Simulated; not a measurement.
# B4Er2P4, PBEsol +U: a self-consistent calculation at fixed positions

Program: an electronic-structure code (development build), plane waves with its own PAW datasets. The cell is a known structure type with other elements put in, then strained and with its atoms displaced. It was generated, and needn't be a real material.

## Input

Lengths are in Å, energies in eV and positions fractional. Keys for the starting density, mixing and convergence are left out.

```yaml
crystal:
  lattice:
    - [6.042006, 0.006364, -0.003253]
    - [0.006364, 6.045021, -0.007649]
    - [-0.002139, -0.00503, 3.978165]
  atoms:
    - { symbol: B, position: [0.379378, 0.863914, 0.508246] }
    - { symbol: B, position: [0.134932, 0.367605, 0.511803] }
    - { symbol: B, position: [0.632922, 0.155007, 0.465529] }
    - { symbol: B, position: [0.841808, 0.633512, 0.490507] }
    - { symbol: Er, position: [0.001836, 0.998663, 0.997794] }
    - { symbol: Er, position: [0.504995, 0.496863, 0.001373] }
    - { symbol: P, position: [0.159834, 0.659017, 0.475384] }
    - { symbol: P, position: [0.340573, 0.166307, 0.501005] }
    - { symbol: P, position: [0.851297, 0.343085, 0.483198] }
    - { symbol: P, position: [0.664085, 0.838676, 0.505919] }
kpoints:
  mp_grid: { grid: [3, 3, 5], shift: [0.5, 0.5, 0.5] }
magnetization:
  spin_polarized: false
scf:
  occupations: { method: fermi_dirac }
hamiltonian:
  pseudopotentials: { kind: paw }
  xc: pbesol
  hubbard:
    projectors: all-electron-ortho-atomic
    sites: [{ species: Er, l: f, u: 8.07, j: 0.62 }]
basis:
  ecutwfc: 420
```

## Result

- Free energy: -27510.2386 eV per cell, -2751.0239 eV per atom (its zero depends on the PAW datasets)
- Energy extrapolated to zero smearing: -27510.1776 eV per cell
- Valence electrons: 76
- k-points at the start of the run: 23
- Spin: not polarised

Electrons near each atom are the smooth valence density's integral over a sphere (radii in Å: B 1.15, Er 1.40, P 1.39). The spheres may overlap, only waves up to 11 Å⁻¹ are summed, and the values aren't ionic charges.

| Atom | Electrons |
|---|---|
| B 1 | 3.56 |
| B 2 | 3.76 |
| B 3 | 3.52 |
| B 4 | 3.71 |
| Er 5 | 20.12 |
| Er 6 | 20.13 |
| P 7 | 5.43 |
| P 8 | 5.61 |
| P 9 | 5.79 |
| P 10 | 5.72 |

Eigenvalues of the Hubbard occupation matrices (for one spin):

- Er 5 4f: 0.00 0.99 0.99 0.99 0.99 0.99 0.99
- Er 6 4f: 0.01 0.99 0.99 0.99 0.99 0.99 0.99

Long-wave Fourier components of the smooth valence density, as its integral over the cell times exp(-iG·r), in electrons:

| h k l | d, Å | Re | Im |
|---|---|---|---|
| 0 1 0 | 6.045 | -0.58 | -0.41 |
| 1 0 0 | 6.042 | -0.18 | 0.65 |
| 1 1 0 | 4.278 | 27.6 | -0.53 |
| 1 -1 0 | 4.269 | 28.2 | -1.11 |
| 0 0 1 | 3.978 | 15.2 | -0.81 |
| 0 1 -1 | 3.327 | 0.55 | -0.62 |
| 1 0 -1 | 3.324 | -0.21 | -0.08 |
| 1 0 1 | 3.321 | 0.47 | 0.29 |
| 0 1 1 | 3.319 | 0.22 | 0.50 |
| 0 2 0 | 3.022 | 25.2 | 1.00 |
| 2 0 0 | 3.021 | 25.6 | -1.26 |
| 1 1 -1 | 2.917 | 32.8 | 0.31 |
| 1 -1 1 | 2.912 | 32.3 | -0.38 |
| 1 1 1 | 2.909 | 33.6 | -0.18 |

This state isn't known to be the ground state.
